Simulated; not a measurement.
# Ge4B2Li8, a composed functional: a self-consistent calculation at fixed positions

Program: an electronic-structure code (development build), plane waves with its own PAW datasets. The cell is disordered. It was generated, and needn't be a real material.

## Input

Lengths are in Å, energies in eV and positions fractional. Keys for the starting density, mixing and convergence are left out.

```yaml
crystal:
  lattice:
    - [7.350473, 0.098778, 0.609081]
    - [0.136967, 4.861803, 0.538074]
    - [-0.327246, -0.115533, 6.624192]
  atoms:
    - { symbol: Ge, position: [0.914265, 0.820242, 0.727884] }
    - { symbol: Ge, position: [0.29524, 0.381378, 0.18185] }
    - { symbol: Ge, position: [0.759799, 0.788152, 0.389996] }
    - { symbol: Ge, position: [0.19197, 0.85082, 0.994579] }
    - { symbol: B, position: [0.158466, 0.228907, 0.503867] }
    - { symbol: B, position: [0.668249, 0.306194, 0.769978] }
    - { symbol: Li, position: [0.346931, 0.41868, 0.744566] }
    - { symbol: Li, position: [0.162099, 0.751302, 0.424067] }
    - { symbol: Li, position: [0.500986, 0.911576, 0.702103] }
    - { symbol: Li, position: [0.574757, 0.337102, 0.425428] }
    - { symbol: Li, position: [0.583432, 0.065924, 0.088867] }
    - { symbol: Li, position: [0.970542, 0.171159, 0.221851] }
    - { symbol: Li, position: [0.742904, 0.56535, 0.043646] }
    - { symbol: Li, position: [0.9977, 0.301728, 0.819413] }
kpoints:
  mp_grid: { grid: [3, 4, 3], shift: [0.0, 0.5, 0.0] }
magnetization:
  spin_polarized: false
scf:
  occupations: { method: fermi_dirac }
  lower_state_search: "off"
hamiltonian:
  pseudopotentials: { kind: paw }
  xc: { exchange: r2scan, correlation: pbesol }
basis:
  ecutwfc: 500
```

## Result

- Free energy: -19187.4493 eV per cell, -1370.5321 eV per atom (its zero depends on the PAW datasets)
- Energy extrapolated to zero smearing: -19187.3542 eV per cell
- Valence electrons: 86
- k-points at the start of the run: 18
- Spin: not polarised

Electrons near each atom are the smooth valence density's integral over a sphere (radii in Å: Ge 1.40, B 1.15, Li 1.40). The spheres may overlap, only waves up to 11 Å⁻¹ are summed, and the values aren't ionic charges.

| Atom | Electrons |
|---|---|
| Ge 1 | 12.75 |
| Ge 2 | 12.84 |
| Ge 3 | 12.82 |
| Ge 4 | 12.76 |
| B 5 | 2.25 |
| B 6 | 2.23 |
| Li 7 | 2.69 |
| Li 8 | 2.69 |
| Li 9 | 2.59 |
| Li 10 | 2.77 |
| Li 11 | 2.69 |
| Li 12 | 2.76 |
| Li 13 | 2.74 |
| Li 14 | 2.83 |

Long-wave Fourier components of the smooth valence density, as its integral over the cell times exp(-iG·r), in electrons:

| h k l | d, Å | Re | Im |
|---|---|---|---|
| 1 0 0 | 7.364 | 10.8 | -3.57 |
| 0 0 1 | 6.603 | 4.90 | -3.67 |
| 1 0 1 | 4.988 | -6.73 | -10.1 |
| 0 1 0 | 4.867 | 4.82 | 15.5 |
| 1 0 -1 | 4.848 | 7.84 | -29.1 |
| 1 1 0 | 4.152 | -4.83 | 20.1 |
| 0 1 1 | 4.097 | -8.07 | 4.41 |
| 1 -1 0 | 3.975 | 21.5 | -7.45 |
| 0 1 -1 | 3.760 | 8.60 | -11.9 |
| 2 0 0 | 3.682 | -19.7 | 3.42 |
| 1 1 1 | 3.672 | 14.3 | 3.01 |
| 1 -1 -1 | 3.496 | -21.9 | 0.78 |
| 1 1 -1 | 3.377 | 12.5 | -12.1 |
| 1 -1 1 | 3.322 | -1.93 | -12.8 |

This state isn't known to be the ground state.
